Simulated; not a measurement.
# Fe4I4, r2SCAN: a self-consistent calculation at fixed positions

Program: an electronic-structure code (development build), plane waves with its own PAW datasets. The cell is a known structure type with other elements put in, at an estimated volume. It was generated, and needn't be a real material.

## Input

Lengths are in Å, energies in eV and positions fractional. Keys for the starting density, mixing and convergence are left out.

```yaml
crystal:
  lattice:
    - [1.99873948, 3.46191495, 0.0]
    - [-1.99873948, 3.46191495, 0.0]
    - [0.0, 0.0, 17.00130273]
  atoms:
    - { symbol: Fe, position: [0.0, 0.0, 0.075] }
    - { symbol: Fe, position: [0.0, 0.0, 0.925] }
    - { symbol: I, position: [0.3333, 0.3334, 0.65] }
    - { symbol: I, position: [0.3334, 0.3333, 0.35] }
    - { symbol: I, position: [0.6667, 0.6666, 0.15] }
    - { symbol: I, position: [0.6666, 0.6667, 0.85] }
    - { symbol: Fe, position: [0.6667, 0.6666, 0.575] }
    - { symbol: Fe, position: [0.6666, 0.6667, 0.425] }
kpoints:
  mp_grid: { grid: [5, 5, 1], shift: [0.0, 0.0, 0.5] }
magnetization:
  spin_polarized: false
scf:
  occupations: { method: fermi_dirac }
  lower_state_search: "off"
hamiltonian:
  pseudopotentials: { kind: paw }
  xc: r2scan
basis:
  ecutwfc: 500
```

## Result

- Free energy: -48045.6612 eV per cell, -6005.7077 eV per atom (its zero depends on the PAW datasets)
- Energy extrapolated to zero smearing: -48045.4871 eV per cell
- Valence electrons: 132
- k-points at the start of the run: 9
- Spin: not polarised

Electrons near each atom are the smooth valence density's integral over a sphere (radii in Å: Fe 1.40, I 1.40). The spheres may overlap, only waves up to 11 Å⁻¹ are summed, and the values aren't ionic charges.

| Atom | Electrons |
|---|---|
| Fe 1 | 15.31 |
| Fe 2 | 15.31 |
| I 3 | 15.14 |
| I 4 | 15.14 |
| I 5 | 15.14 |
| I 6 | 15.14 |
| Fe 7 | 15.31 |
| Fe 8 | 15.31 |

Long-wave Fourier components of the smooth valence density, as its integral over the cell times exp(-iG·r), in electrons:

| h k l | d, Å | Re | Im |
|---|---|---|---|
| 0 0 2 | 8.501 | 16.4 | 0.00 |
| 0 0 4 | 4.250 | -57.8 | 0.00 |
| 0 1 0 | 3.462 | -10.3 | 21.3 |
| 1 0 0 | 3.462 | -10.3 | 21.3 |
| 1 1 0 | 3.462 | -10.2 | -21.3 |
| 0 1 1 | 3.392 | 32.6 | 3.83 |
| 0 1 -1 | 3.392 | 32.6 | 3.84 |
| 1 0 1 | 3.392 | 32.6 | 3.84 |
| 1 0 -1 | 3.392 | 32.6 | 3.83 |
| 1 1 1 | 3.392 | 32.6 | -3.84 |
| 1 1 -1 | 3.392 | 32.6 | -3.84 |
| 0 1 2 | 3.206 | 13.5 | 12.0 |
| 0 1 -2 | 3.206 | 13.5 | 12.0 |
| 1 0 2 | 3.206 | 13.5 | 12.0 |

This state isn't known to be the ground state.
